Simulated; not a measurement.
# Pd7OCu2Cr4, PBEsol: a self-consistent calculation at fixed positions

Program: an electronic-structure code (development build), plane waves with its own PAW datasets. The cell is a crystal's, with a point defect. It was generated, and needn't be a real material.

## Input

Lengths are in Å, energies in eV and positions fractional. Keys for the starting density, mixing and convergence are left out.

```yaml
crystal:
  lattice:
    - [-3.327673, 3.284868, 4.246235]
    - [3.390816, -3.32638, 4.327484]
    - [3.364552, 3.363259, -4.278463]
  atoms:
    - { symbol: Pd, position: [0.143163, 0.392753, 0.29637] }
    - { symbol: O, position: [0.605009, 0.910636, 0.746844] }
    - { symbol: Pd, position: [0.105746, 0.84933, 0.701556] }
    - { symbol: Pd, position: [0.168989, 0.829455, 0.260654] }
    - { symbol: Pd, position: [0.598478, 0.405955, 0.748971] }
    - { symbol: Pd, position: [0.144312, 0.400001, 0.79882] }
    - { symbol: Pd, position: [0.658996, 0.856363, 0.256593] }
    - { symbol: Pd, position: [0.583715, 0.327497, 0.186084] }
    - { symbol: Cu, position: [0.013097, 0.995424, 0.009653] }
    - { symbol: Cu, position: [0.744966, 0.249657, 0.498738] }
    - { symbol: Cr, position: [0.37276, 0.636899, 0.767484] }
    - { symbol: Cr, position: [0.353029, 0.121401, 0.726617] }
    - { symbol: Cr, position: [0.871519, 0.587181, 0.216889] }
    - { symbol: Cr, position: [0.413584, 0.631072, 0.279784] }
kpoints:
  mp_grid: { grid: [4, 4, 4], shift: [0.0, 0.5, 0.0] }
magnetization:
  spin_polarized: false
scf:
  occupations: { method: fermi_dirac }
  lower_state_search: "off"
hamiltonian:
  pseudopotentials: { kind: paw }
  xc: pbesol
basis:
  ecutwfc: 420
```

## Result

- Free energy: -75462.3940 eV per cell, -5390.1710 eV per atom (its zero depends on the PAW datasets)
- Energy extrapolated to zero smearing: -75462.1392 eV per cell
- Valence electrons: 226
- k-points at the start of the run: 32
- Spin: not polarised

Electrons near each atom are the smooth valence density's integral over a sphere (radii in Å: Pd 1.40, O 0.95, Cu 1.40, Cr 1.40). The spheres may overlap, only waves up to 11 Å⁻¹ are summed, and the values aren't ionic charges.

| Atom | Electrons |
|---|---|
| Pd 1 | 17.89 |
| O 2 | 5.47 |
| Pd 3 | 17.93 |
| Pd 4 | 18.01 |
| Pd 5 | 18.01 |
| Pd 6 | 17.95 |
| Pd 7 | 17.89 |
| Pd 8 | 17.95 |
| Cu 9 | 19.24 |
| Cu 10 | 19.99 |
| Cr 11 | 14.60 |
| Cr 12 | 14.67 |
| Cr 13 | 14.81 |
| Cr 14 | 14.79 |

Long-wave Fourier components of the smooth valence density, as its integral over the cell times exp(-iG·r), in electrons:

| h k l | d, Å | Re | Im |
|---|---|---|---|
| 0 1 0 | 5.344 | -14.5 | -0.62 |
| 0 1 -1 | 5.278 | -12.5 | 1.41 |
| 1 0 -1 | 5.268 | -11.3 | -2.37 |
| 1 0 0 | 5.229 | -0.83 | -14.2 |
| 0 0 1 | 4.764 | -0.42 | -10.0 |
| 1 -1 0 | 4.712 | -1.25 | -9.71 |
| 1 1 -1 | 4.286 | -1.67 | -9.72 |
| 1 -1 -1 | 3.377 | 20.5 | -7.84 |
| 1 -1 1 | 3.324 | 38.2 | 1.24 |
| 0 2 -1 | 3.198 | 23.5 | -13.7 |
| 1 1 0 | 3.192 | 36.0 | 9.71 |
| 1 1 -2 | 3.181 | 21.9 | 8.99 |
| 2 0 -1 | 3.144 | 35.8 | -6.50 |
| 0 1 1 | 2.860 | 22.0 | 14.8 |

This state isn't known to be the ground state.
